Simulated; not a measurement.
# Ge4Pd4, r2SCAN: a self-consistent calculation at fixed positions

Program: an electronic-structure code (development build), plane waves with its own PAW datasets. The cell is a known structure type with other elements put in, then strained and with its atoms displaced. It was generated, and needn't be a real material.

## Input

Lengths are in Å, energies in eV and positions fractional. Keys for the starting density, mixing and convergence are left out.

```yaml
crystal:
  lattice:
    - [5.033038, -0.255096, 0.068915]
    - [-0.255096, 4.822274, -0.036097]
    - [0.068915, -0.036097, 4.908059]
  atoms:
    - { symbol: Ge, position: [0.852074, 0.832721, 0.834359] }
    - { symbol: Ge, position: [0.662032, 0.161098, 0.329776] }
    - { symbol: Ge, position: [0.333199, 0.639387, 0.165573] }
    - { symbol: Ge, position: [0.163077, 0.348805, 0.67038] }
    - { symbol: Pd, position: [0.138057, 0.127777, 0.147515] }
    - { symbol: Pd, position: [0.372821, 0.861696, 0.643024] }
    - { symbol: Pd, position: [0.631365, 0.364214, 0.862852] }
    - { symbol: Pd, position: [0.858183, 0.643425, 0.363634] }
kpoints:
  mp_grid: { grid: [4, 4, 4], shift: [0.5, 0.0, 0.5] }
magnetization:
  spin_polarized: false
scf:
  occupations: { method: fermi_dirac, width: 0.0901 }
  lower_state_search: "off"
hamiltonian:
  pseudopotentials: { kind: paw }
  xc: r2scan
basis:
  ecutwfc: 500
```

## Result

- Free energy: -45156.2177 eV per cell, -5644.5272 eV per atom (its zero depends on the PAW datasets)
- Energy extrapolated to zero smearing: -45156.1868 eV per cell
- Valence electrons: 128
- k-points at the start of the run: 32
- Spin: not polarised

Electrons near each atom are the smooth valence density's integral over a sphere (radii in Å: Ge 1.40, Pd 1.40). The spheres may overlap, only waves up to 11 Å⁻¹ are summed, and the values aren't ionic charges.

| Atom | Electrons |
|---|---|
| Ge 1 | 13.20 |
| Ge 2 | 13.20 |
| Ge 3 | 13.13 |
| Ge 4 | 13.06 |
| Pd 5 | 17.57 |
| Pd 6 | 17.54 |
| Pd 7 | 17.55 |
| Pd 8 | 17.54 |

Long-wave Fourier components of the smooth valence density, as its integral over the cell times exp(-iG·r), in electrons:

| h k l | d, Å | Re | Im |
|---|---|---|---|
| 1 0 0 | 5.011 | -0.41 | -0.32 |
| 0 0 1 | 4.906 | 0.21 | -0.20 |
| 0 1 0 | 4.803 | -1.38 | 0.83 |
| 1 -1 0 | 3.661 | 1.93 | -7.58 |
| 1 0 1 | 3.553 | 0.51 | -8.19 |
| 1 0 -1 | 3.460 | -0.20 | 6.24 |
| 0 1 -1 | 3.454 | 0.73 | -6.78 |
| 0 1 1 | 3.410 | -1.90 | -8.64 |
| 1 1 0 | 3.302 | 0.31 | -3.55 |
| 1 -1 1 | 2.976 | 17.7 | 0.31 |
| 1 -1 -1 | 2.894 | 17.2 | -3.09 |
| 1 1 1 | 2.750 | 18.4 | -3.28 |
| 1 1 -1 | 2.728 | 17.5 | 5.56 |
| 2 0 0 | 2.506 | -19.3 | 0.31 |

This state isn't known to be the ground state.
